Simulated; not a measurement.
# Ge2Te2Zr2, r2SCAN: a self-consistent calculation at fixed positions

Program: an electronic-structure code (development build), plane waves with its own PAW datasets. The cell is strained, with displaced atoms. It was generated, and needn't be a real material.

## Input

Lengths are in Å, energies in eV and positions fractional. Keys for the starting density, mixing and convergence are left out.

```yaml
crystal:
  lattice:
    - [3.996662, -0.01553, 0.064619]
    - [-0.01553, 3.946415, -0.01475]
    - [0.143729, -0.032808, 8.571638]
  atoms:
    - { symbol: Ge, position: [0.08419, 0.931782, 0.006501] }
    - { symbol: Ge, position: [0.488824, 0.494336, 0.970754] }
    - { symbol: Te, position: [0.036172, 0.579538, 0.618826] }
    - { symbol: Te, position: [0.496777, 0.017633, 0.381128] }
    - { symbol: Zr, position: [0.012759, 0.497642, 0.262837] }
    - { symbol: Zr, position: [0.605512, 0.966511, 0.749916] }
kpoints:
  mp_grid: { grid: [5, 5, 2], shift: [0.5, 0.5, 0.0] }
magnetization:
  spin_polarized: false
scf:
  occupations: { method: cold, width: 0.0685 }
  lower_state_search: "off"
hamiltonian:
  pseudopotentials: { kind: paw }
  xc: r2scan
basis:
  ecutwfc: 500
```

## Result

- Free energy: -30988.9707 eV per cell, -5164.8285 eV per atom (its zero depends on the PAW datasets)
- Energy extrapolated to zero smearing: -30988.9707 eV per cell
- Valence electrons: 84
- k-points at the start of the run: 26
- Spin: not polarised

Electrons near each atom are the smooth valence density's integral over a sphere (radii in Å: Ge 1.40, Te 1.40, Zr 1.40). The spheres may overlap, only waves up to 11 Å⁻¹ are summed, and the values aren't ionic charges.

| Atom | Electrons |
|---|---|
| Ge 1 | 13.02 |
| Ge 2 | 13.05 |
| Te 3 | 14.37 |
| Te 4 | 14.26 |
| Zr 5 | 9.90 |
| Zr 6 | 10.08 |

Long-wave Fourier components of the smooth valence density, as the integral over the cell of the density times exp(-iG·r), in electrons:

| h k l | d, Å | Re | Im |
|---|---|---|---|
| 0 0 1 | 8.568 | 3.69 | 1.92 |
| 0 0 2 | 4.284 | 7.77 | 4.45 |
| 1 0 0 | 3.995 | -0.19 | -5.03 |
| 0 1 0 | 3.946 | 0.20 | 9.99 |
| 1 0 1 | 3.667 | -5.26 | -4.52 |
| 0 1 -1 | 3.594 | 4.61 | 3.29 |
| 1 0 -1 | 3.576 | 1.89 | -3.71 |
| 0 1 1 | 3.574 | -6.84 | -1.04 |
| 1 0 2 | 2.971 | -3.79 | -30.4 |
| 0 1 -2 | 2.913 | -6.06 | -9.39 |
| 0 1 2 | 2.892 | 5.75 | 14.7 |
| 1 0 -2 | 2.875 | 0.17 | 12.5 |
| 0 0 3 | 2.856 | 29.7 | 3.61 |
| 1 -1 0 | 2.818 | -11.5 | -6.16 |

This state isn't known to be the ground state.
